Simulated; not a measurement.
# CsHgF3, PBE: a self-consistent calculation at fixed positions

Program: an electronic-structure code (development build), plane waves with its own PAW datasets. The cell is strained, with displaced atoms. It was generated, and needn't be a real material.

## Input

Lengths are in Å, energies in eV and positions fractional. Keys for the starting density, mixing and convergence are left out.

```yaml
crystal:
  lattice:
    - [4.531201, 0.00642, 0.009047]
    - [0.00642, 4.477141, -0.027692]
    - [0.009047, -0.027692, 4.497056]
  atoms:
    - { symbol: Cs, position: [0.006687, 0.006117, 0.004876] }
    - { symbol: Hg, position: [0.500163, 0.495652, 0.503792] }
    - { symbol: F, position: [0.017977, 0.491209, 0.513204] }
    - { symbol: F, position: [0.516328, 0.989054, 0.494772] }
    - { symbol: F, position: [0.523819, 0.525512, 0.994524] }
kpoints:
  mp_grid: { grid: [4, 4, 4], shift: [0.5, 0.0, 0.5] }
magnetization:
  spin_polarized: false
scf:
  occupations: { method: fermi_dirac }
  lower_state_search: "off"
hamiltonian:
  pseudopotentials: { kind: paw }
  xc: pbe
basis:
  ecutwfc: 420
```

## Result

- Free energy: -21910.6540 eV per cell, -4382.1308 eV per atom (its zero depends on the PAW datasets)
- Energy extrapolated to zero smearing: -21910.6539 eV per cell
- Valence electrons: 50
- k-points at the start of the run: 32
- Spin: not polarised

Electrons near each atom are the smooth valence density's integral over a sphere (radii in Å: Cs 1.40, Hg 1.40, F 0.96). The spheres may overlap, only waves up to 11 Å⁻¹ are summed, and the values aren't ionic charges.

| Atom | Electrons |
|---|---|
| Cs 1 | 6.71 |
| Hg 2 | 18.49 |
| F 3 | 6.68 |
| F 4 | 6.68 |
| F 5 | 6.68 |

Long-wave Fourier components of the smooth valence density, as the integral over the cell of the density times exp(-iG·r), in electrons:

| h k l | d, Å | Re | Im |
|---|---|---|---|
| 1 0 0 | 4.531 | -16.8 | 0.68 |
| 0 0 1 | 4.497 | -16.8 | 0.75 |
| 0 1 0 | 4.477 | -16.8 | 0.47 |
| 1 0 1 | 3.198 | 10.9 | 0.80 |
| 0 1 -1 | 3.192 | 10.8 | 2.33 |
| 1 1 0 | 3.189 | 10.5 | -1.14 |
| 1 0 -1 | 3.185 | 10.8 | 0.69 |
| 1 -1 0 | 3.180 | 10.9 | 1.59 |
| 0 1 1 | 3.153 | 10.7 | -0.19 |
| 1 -1 1 | 2.611 | 6.06 | -1.22 |
| 1 1 -1 | 2.609 | 5.95 | -2.58 |
| 1 1 1 | 2.594 | 5.97 | -2.35 |
| 1 -1 -1 | 2.582 | 6.07 | -1.45 |
| 2 0 0 | 2.266 | 23.8 | -3.38 |

This state isn't known to be the ground state.
